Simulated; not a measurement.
# Ga3As3, a composed functional: a self-consistent calculation at fixed positions

Program: an electronic-structure code (development build), plane waves with its own PAW datasets. The cell is a slab in vacuum. It was generated, and needn't be a real material.

## Input

Lengths are in Å, energies in eV and positions fractional. Keys for the starting density, mixing and convergence are left out.

```yaml
crystal:
  lattice:
    - [4.054106, 0.0, 0.0]
    - [2.00227, -3.387245, 0.0]
    - [0.0, 0.0, 20.526237]
  atoms:
    - { symbol: Ga, position: [0.350797, 0.267459, 0.13232] }
    - { symbol: Ga, position: [0.658631, 0.570957, 0.285351] }
    - { symbol: Ga, position: [0.051349, 0.872344, 0.445416] }
    - { symbol: As, position: [0.303898, 0.291041, 0.024249] }
    - { symbol: As, position: [0.576994, 0.613953, 0.175356] }
    - { symbol: As, position: [0.034361, 0.938371, 0.330173] }
kpoints:
  mp_grid: { grid: [5, 5, 1], shift: [0.5, 0.5, 0.0] }
magnetization:
  spin_polarized: false
scf:
  occupations: { method: fermi_dirac, width: 0.0133 }
  lower_state_search: "off"
hamiltonian:
  pseudopotentials: { kind: paw }
  xc: { exchange: { b88: 0.75, slater: 0.25 }, correlation: lda }
basis:
  ecutwfc: 420
```

## Result

- Free energy: -26003.0363 eV per cell, -4333.8394 eV per atom (its zero depends on the PAW datasets)
- Energy extrapolated to zero smearing: -26003.0341 eV per cell
- Valence electrons: 84
- k-points at the start of the run: 13
- Spin: not polarised

Electrons near each atom are the smooth valence density's integral over a sphere (radii in Å: Ga 1.40, As 1.40). The spheres may overlap, only waves up to 11 Å⁻¹ are summed, and the values aren't ionic charges.

| Atom | Electrons |
|---|---|
| Ga 1 | 12.48 |
| Ga 2 | 12.30 |
| Ga 3 | 11.70 |
| As 4 | 13.76 |
| As 5 | 14.40 |
| As 6 | 14.33 |

Long-wave Fourier components of the smooth valence density, as its integral over the cell times exp(-iG·r), in electrons:

| h k l | d, Å | Re | Im |
|---|---|---|---|
| 0 0 1 | 20.526 | 7.96 | -54.8 |
| 0 0 2 | 10.263 | -5.27 | -2.92 |
| 0 0 3 | 6.842 | 4.23 | -10.9 |
| 0 0 4 | 5.132 | -0.65 | -2.51 |
| 0 0 5 | 4.105 | -3.38 | 3.99 |
| 1 0 0 | 3.490 | -4.33 | -10.4 |
| 1 1 0 | 3.467 | 8.56 | -0.87 |
| 1 0 1 | 3.441 | -22.5 | -4.81 |
| 1 0 -1 | 3.441 | -26.6 | -16.9 |
| 0 0 6 | 3.421 | 23.8 | 16.4 |
| 1 1 1 | 3.419 | -35.1 | -7.64 |
| 1 1 -1 | 3.419 | -15.9 | 13.2 |
| 0 1 0 | 3.387 | -3.92 | 2.40 |
| 0 1 1 | 3.342 | -8.67 | -17.0 |

This state isn't known to be the ground state.
